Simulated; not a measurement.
# F6Ti2, r2SCAN +U: a self-consistent calculation at fixed positions

Program: an electronic-structure code (development build), plane waves with its own PAW datasets. The cell matches entry 1540115 of the Crystallography Open Database, at 0.974 times its volume per atom.

## Input

Lengths are in Å, energies in eV and positions fractional. Keys for the starting density, mixing and convergence are left out.

```yaml
crystal:
  lattice:
    - [2.69324938, 1.55494533, 4.50778513]
    - [-2.69324938, 1.55494533, 4.50778513]
    - [0.0, -3.10990058, 4.50778513]
  atoms:
    - { symbol: F, position: [0.8103, 0.6897, 0.25], spin: 0.0 }
    - { symbol: F, position: [0.25, 0.8103, 0.6897], spin: 0.0 }
    - { symbol: F, position: [0.6897, 0.25, 0.8103], spin: 0.0 }
    - { symbol: F, position: [0.1897, 0.3103, 0.75], spin: 0.0 }
    - { symbol: F, position: [0.75, 0.1897, 0.3103], spin: 0.0 }
    - { symbol: F, position: [0.3103, 0.75, 0.1897], spin: 0.0 }
    - { symbol: Ti, position: [0.0, 0.0, 0.0], spin: 1.0 }
    - { symbol: Ti, position: [0.5, 0.5, 0.5], spin: 1.0 }
kpoints:
  mp_grid: { grid: [4, 4, 4], shift: [0.0, 0.0, 0.0] }
magnetization:
  spin_polarized: true
scf:
  occupations: { method: fermi_dirac }
hamiltonian:
  pseudopotentials: { kind: paw }
  xc: r2scan
  hubbard:
    projectors: all-electron-ortho-atomic
    sites: [{ species: Ti, l: d, u_eff: 1.21 }]
basis:
  ecutwfc: 500
```

## Result

- Free energy: -9877.7153 eV per cell, -1234.7144 eV per atom (its zero depends on the PAW datasets)
- Energy extrapolated to zero smearing: -9877.7144 eV per cell
- Valence electrons: 66
- k-points at the start of the run: 36 (the crystal's symmetry wasn't imposed)
- Spin: collinear
- Total spin moment of the cell: about 2.0 μB

Electrons near each atom are the smooth valence density's integral over a sphere (radii in Å: F 0.96, Ti 1.40). The spheres may overlap, only waves up to 11 Å⁻¹ are summed, and the values aren't ionic charges. The spin moments are the program's own, from other spheres that don't overlap.

| Atom | Electrons | Spin moment, μB |
|---|---|---|
| F 1 | 6.80 | 0.00 |
| F 2 | 6.80 | 0.01 |
| F 3 | 6.80 | 0.01 |
| F 4 | 6.80 | 0.00 |
| F 5 | 6.80 | 0.01 |
| F 6 | 6.80 | 0.01 |
| Ti 7 | 11.65 | 0.72 |
| Ti 8 | 11.65 | 0.72 |

Long-wave Fourier components of the smooth valence density, as its integral over the cell times exp(-iG·r), in electrons:

| h k l | d, Å | Re | Im |
|---|---|---|---|
| 0 0 1 | 4.410 | 0.04 | 0.00 |
| 0 1 0 | 4.410 | -0.02 | 0.00 |
| 1 0 1 | 3.840 | 27.1 | 0.00 |
| 0 1 1 | 3.840 | 27.1 | 0.00 |
| 1 1 0 | 3.840 | 27.1 | 0.00 |
| 1 1 2 | 2.737 | 4.43 | 0.00 |
| 1 2 1 | 2.737 | 4.41 | 0.00 |
| 2 1 1 | 2.737 | 4.39 | 0.00 |
| 0 1 -1 | 2.693 | 1.43 | 0.00 |
| 1 0 -1 | 2.693 | 1.38 | 0.00 |
| 1 -1 0 | 2.693 | 1.32 | 0.00 |
| 1 2 2 | 2.340 | 0.06 | 0.00 |
| 2 1 2 | 2.340 | 0.15 | 0.00 |
| 2 2 1 | 2.340 | -0.19 | 0.00 |

This state isn't known to be the ground state.
